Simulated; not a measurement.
# Rh2Ga6, r2SCAN: a self-consistent calculation at fixed positions

Program: an electronic-structure code (development build), plane waves with its own PAW datasets. The cell is a crystal's, with a point defect. It was generated, and needn't be a real material.

## Input

Lengths are in Å, energies in eV and positions fractional. Keys for the starting density, mixing and convergence are left out.

```yaml
crystal:
  lattice:
    - [3.31463, -0.011809, 0.071675]
    - [1.674168, -4.49714, 0.031919]
    - [-0.188764, -0.007232, -8.654267]
  atoms:
    - { symbol: Rh, position: [0.130819, 0.572071, 0.616012] }
    - { symbol: Ga, position: [0.759871, 0.48278, 0.144747] }
    - { symbol: Ga, position: [0.653232, 0.730167, 0.418183] }
    - { symbol: Ga, position: [0.398689, 0.287365, 0.880854] }
    - { symbol: Ga, position: [0.893953, 0.074607, 0.64275] }
    - { symbol: Ga, position: [0.910168, 0.945688, 0.157802] }
    - { symbol: Ga, position: [0.666932, 0.646516, 0.840051] }
    - { symbol: Rh, position: [0.403935, 0.247029, 0.291832] }
kpoints:
  mp_grid: { grid: [6, 4, 2], shift: [0.5, 0.5, 0.5] }
magnetization:
  spin_polarized: false
scf:
  occupations: { method: fermi_dirac }
  lower_state_search: "off"
hamiltonian:
  pseudopotentials: { kind: paw }
  xc: r2scan
basis:
  ecutwfc: 500
```

## Result

- Free energy: -35571.3782 eV per cell, -4446.4223 eV per atom (its zero depends on the PAW datasets)
- Energy extrapolated to zero smearing: -35571.3252 eV per cell
- Valence electrons: 112
- k-points at the start of the run: 24
- Spin: not polarised

Electrons near each atom are the smooth valence density's integral over a sphere (radii in Å: Rh 1.40, Ga 1.40). The spheres may overlap, only waves up to 11 Å⁻¹ are summed, and the values aren't ionic charges.

| Atom | Electrons |
|---|---|
| Rh 1 | 16.59 |
| Ga 2 | 12.57 |
| Ga 3 | 12.35 |
| Ga 4 | 12.28 |
| Ga 5 | 12.16 |
| Ga 6 | 12.49 |
| Ga 7 | 12.35 |
| Rh 8 | 16.65 |

Long-wave Fourier components of the smooth valence density, as the integral over the cell of the density times exp(-iG·r), in electrons:

| h k l | d, Å | Re | Im |
|---|---|---|---|
| 0 0 1 | 8.648 | -4.60 | -2.48 |
| 0 1 0 | 4.491 | -13.4 | -1.31 |
| 0 0 2 | 4.324 | -17.7 | -7.74 |
| 0 1 1 | 3.989 | -7.90 | -15.9 |
| 0 1 -1 | 3.983 | 3.66 | -1.53 |
| 0 1 2 | 3.118 | -0.10 | 5.81 |
| 1 1 0 | 3.115 | -8.66 | 13.3 |
| 0 1 -2 | 3.112 | -5.41 | 16.4 |
| 1 0 0 | 3.100 | -3.28 | 15.7 |
| 1 1 -1 | 2.969 | 5.64 | -9.55 |
| 1 0 -1 | 2.958 | -13.2 | -0.03 |
| 1 1 1 | 2.894 | 0.47 | -1.80 |
| 0 0 3 | 2.883 | -10.2 | 14.0 |
| 1 0 1 | 2.881 | 0.50 | 11.4 |

This state isn't known to be the ground state.
